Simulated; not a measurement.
# In2Bi2Se4, PBEsol: a self-consistent calculation at fixed positions

Program: an electronic-structure code (development build), plane waves with its own PAW datasets. The cell is disordered. It was generated, and needn't be a real material.

## Input

Lengths are in Å, energies in eV and positions fractional. Keys for the starting density, mixing and convergence are left out.

```yaml
crystal:
  lattice:
    - [6.623353, 1.279431, 0.16508]
    - [0.511978, 6.422329, 0.163237]
    - [1.480846, 0.492016, 5.218774]
  atoms:
    - { symbol: In, position: [0.94455, 0.368958, 0.239356] }
    - { symbol: In, position: [0.707307, 0.594743, 0.818837] }
    - { symbol: Bi, position: [0.49179, 0.808836, 0.362428] }
    - { symbol: Bi, position: [0.971076, 0.839911, 0.334711] }
    - { symbol: Se, position: [0.275889, 0.034806, 0.893402] }
    - { symbol: Se, position: [0.361893, 0.369872, 0.335559] }
    - { symbol: Se, position: [0.139967, 0.663724, 0.799897] }
    - { symbol: Se, position: [0.662868, 0.172386, 0.704194] }
kpoints:
  mp_grid: { grid: [3, 3, 4], shift: [0.0, 0.5, 0.0] }
magnetization:
  spin_polarized: false
scf:
  occupations: { method: methfessel_paxton, width: 0.176 }
  lower_state_search: "off"
hamiltonian:
  pseudopotentials: { kind: paw }
  xc: pbesol
basis:
  ecutwfc: 420
```

## Result

- Free energy: -57230.6970 eV per cell, -7153.8371 eV per atom (its zero depends on the PAW datasets)
- Energy extrapolated to zero smearing: -57230.6979 eV per cell
- Valence electrons: 120
- k-points at the start of the run: 19
- Spin: not polarised

Electrons near each atom are the smooth valence density's integral over a sphere (radii in Å: In 1.40, Bi 1.40, Se 1.40). The spheres may overlap, only waves up to 11 Å⁻¹ are summed, and the values aren't ionic charges.

| Atom | Electrons |
|---|---|
| In 1 | 11.34 |
| In 2 | 11.35 |
| Bi 3 | 12.68 |
| Bi 4 | 12.72 |
| Se 5 | 14.76 |
| Se 6 | 14.72 |
| Se 7 | 14.82 |
| Se 8 | 14.76 |

Long-wave Fourier components of the smooth valence density, as its integral over the cell times exp(-iG·r), in electrons:

| h k l | d, Å | Re | Im |
|---|---|---|---|
| 1 0 0 | 6.234 | -2.69 | -7.89 |
| 0 1 0 | 6.199 | -2.06 | 6.24 |
| 0 0 1 | 5.174 | -4.29 | 3.27 |
| 1 1 0 | 5.041 | -1.78 | 6.11 |
| 1 0 1 | 4.689 | 2.70 | -13.1 |
| 1 1 1 | 4.247 | -8.54 | -9.49 |
| 0 1 1 | 4.092 | -1.14 | 6.91 |
| 1 -1 0 | 3.948 | -10.1 | -14.5 |
| 0 1 -1 | 3.863 | 4.59 | -6.00 |
| 1 0 -1 | 3.521 | 12.5 | -3.08 |
| 1 -1 1 | 3.380 | 14.9 | -34.6 |
| 1 1 -1 | 3.195 | -1.11 | -23.5 |
| 2 1 1 | 3.121 | -11.7 | -11.2 |
| 2 0 0 | 3.117 | -4.61 | -1.51 |

This state isn't known to be the ground state.
